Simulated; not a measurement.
# Tl2CrSnIr4, revPBE: a self-consistent calculation at fixed positions

Program: an electronic-structure code (development build), plane waves with its own PAW datasets. The cell is a known structure type with other elements put in, at an estimated volume. It was generated, and needn't be a real material.

## Input

Lengths are in Å, energies in eV and positions fractional. Keys for the starting density, mixing and convergence are left out.

```yaml
crystal:
  lattice:
    - [-3.73878923, 3.73878923, 3.14480754]
    - [3.73878923, -3.73878923, 3.14480754]
    - [3.73878923, 3.73878923, -3.14480754]
  atoms:
    - { symbol: Tl, position: [0.5, 0.0, 0.5] }
    - { symbol: Tl, position: [0.0, 0.5, 0.5] }
    - { symbol: Cr, position: [0.5, 0.5, 0.0] }
    - { symbol: Sn, position: [0.0, 0.0, 0.0] }
    - { symbol: Ir, position: [0.4262, 0.4262, 0.3588] }
    - { symbol: Ir, position: [0.5738, 0.9326, 0.0] }
    - { symbol: Ir, position: [0.0674, 0.0674, 0.6412] }
    - { symbol: Ir, position: [0.9326, 0.5738, 0.0] }
kpoints:
  mp_grid: { grid: [4, 4, 4], shift: [0.5, 0.5, 0.5] }
magnetization:
  spin_polarized: false
scf:
  occupations: { method: fermi_dirac }
  lower_state_search: "off"
hamiltonian:
  pseudopotentials: { kind: paw }
  xc: revpbe
basis:
  ecutwfc: 420
```

## Result

- Free energy: -80093.5042 eV per cell, -10011.6880 eV per atom (its zero depends on the PAW datasets)
- Energy extrapolated to zero smearing: -80093.4050 eV per cell
- Valence electrons: 122
- k-points at the start of the run: 11
- Spin: not polarised

Electrons near each atom are the smooth valence density's integral over a sphere (radii in Å: Tl 1.40, Cr 1.40, Sn 1.40, Ir 1.40). The spheres may overlap, only waves up to 11 Å⁻¹ are summed, and the values aren't ionic charges.

| Atom | Electrons |
|---|---|
| Tl 1 | 11.20 |
| Tl 2 | 11.20 |
| Cr 3 | 13.38 |
| Sn 4 | 12.80 |
| Ir 5 | 15.81 |
| Ir 6 | 15.81 |
| Ir 7 | 15.81 |
| Ir 8 | 15.81 |

Long-wave Fourier components of the smooth valence density, as its integral over the cell times exp(-iG·r), in electrons:

| h k l | d, Å | Re | Im |
|---|---|---|---|
| 0 0 1 | 5.287 | 13.3 | 0.00 |
| 1 -1 0 | 5.287 | 13.3 | 0.00 |
| 1 0 0 | 4.813 | -0.23 | 0.00 |
| 0 1 0 | 4.813 | -0.23 | 0.00 |
| 0 1 -1 | 4.813 | -0.23 | 0.00 |
| 1 0 -1 | 4.813 | -0.23 | 0.00 |
| 1 -1 1 | 3.739 | 7.15 | 0.00 |
| 1 -1 -1 | 3.739 | 7.15 | 0.00 |
| 1 1 -1 | 3.145 | -9.14 | 0.00 |
| 0 1 1 | 2.953 | -1.35 | 27.6 |
| 0 1 -2 | 2.953 | -1.35 | 27.6 |
| 1 0 1 | 2.953 | -1.35 | 27.6 |
| 1 0 -2 | 2.953 | -1.35 | 27.6 |
| 2 -1 0 | 2.953 | -1.35 | -27.6 |

This state isn't known to be the ground state.
